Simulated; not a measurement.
# SrH2C, a composed functional: a self-consistent calculation at fixed positions

Program: an electronic-structure code (development build), plane waves with its own PAW datasets. The cell is a known structure type with other elements put in, then strained and with its atoms displaced. It was generated, and needn't be a real material.

## Input

Lengths are in Å, energies in eV and positions fractional. Keys for the starting density, mixing and convergence are left out.

```yaml
crystal:
  lattice:
    - [1.95114, 3.403934, 0.000729]
    - [-1.96429, 3.411526, -0.007662]
    - [-1.949327, 1.134656, 4.918812]
  atoms:
    - { symbol: Sr, position: [0.494712, 0.005252, 0.474148] }
    - { symbol: H, position: [0.077922, 0.83963, 0.238857] }
    - { symbol: H, position: [0.936135, 0.167812, 0.752537] }
    - { symbol: C, position: [0.010737, 0.986361, 0.996655] }
kpoints:
  mp_grid: { grid: [3, 4, 2], shift: [0, 0, 0] }
magnetization:
  spin_polarized: false
scf:
  occupations: { method: fermi_dirac }
hamiltonian:
  pseudopotentials: { kind: paw }
  xc:
    exchange: pbe
    correlation: pbe
    exx: { coeff: 0.124, omega: 0.148 }
basis:
  ecutwfc: 420
```

## Result

The hybrid ran on the mesh above. Its free energy and density were then corrected to a 5×6×4 mesh, by adding the change that a PBE run showed between the two meshes.

- Free energy: -3824.1383 eV per cell, -956.0346 eV per atom (its zero depends on the PAW datasets)
- Valence electrons: 16
- k-points at the start of the run: 14
- Spin: not polarised

Electrons near each atom are the smooth valence density's integral over a sphere (radii in Å: Sr 1.40, H 0.66, C 1.06). The spheres may overlap, only waves up to 11 Å⁻¹ are summed, and the values aren't ionic charges.

| Atom | Electrons |
|---|---|
| Sr 1 | 8.01 |
| H 2 | 0.75 |
| H 3 | 0.73 |
| C 4 | 3.62 |

Long-wave Fourier components of the smooth valence density, as its integral over the cell times exp(-iG·r), in electrons:

| h k l | d, Å | Re | Im |
|---|---|---|---|
| 0 0 1 | 4.924 | -3.28 | -1.07 |
| 1 1 0 | 3.322 | -1.49 | -0.01 |
| 0 1 1 | 3.311 | -1.45 | -0.37 |
| 1 0 0 | 3.305 | -1.40 | -0.40 |
| 0 1 0 | 3.095 | 7.75 | 0.07 |
| 1 1 1 | 3.092 | 7.78 | 0.85 |
| 1 0 -1 | 3.077 | 7.59 | -0.86 |
| 1 1 -1 | 2.507 | 4.86 | -0.49 |
| 1 0 1 | 2.501 | 4.92 | 0.61 |
| 0 1 2 | 2.496 | 4.77 | 1.29 |
| 0 0 2 | 2.462 | 4.17 | 1.16 |
| 0 1 -1 | 2.236 | -2.33 | 0.76 |
| 1 1 2 | 2.230 | -2.14 | -0.82 |
| 1 0 -2 | 2.224 | -2.24 | 0.77 |

This state isn't known to be the ground state.
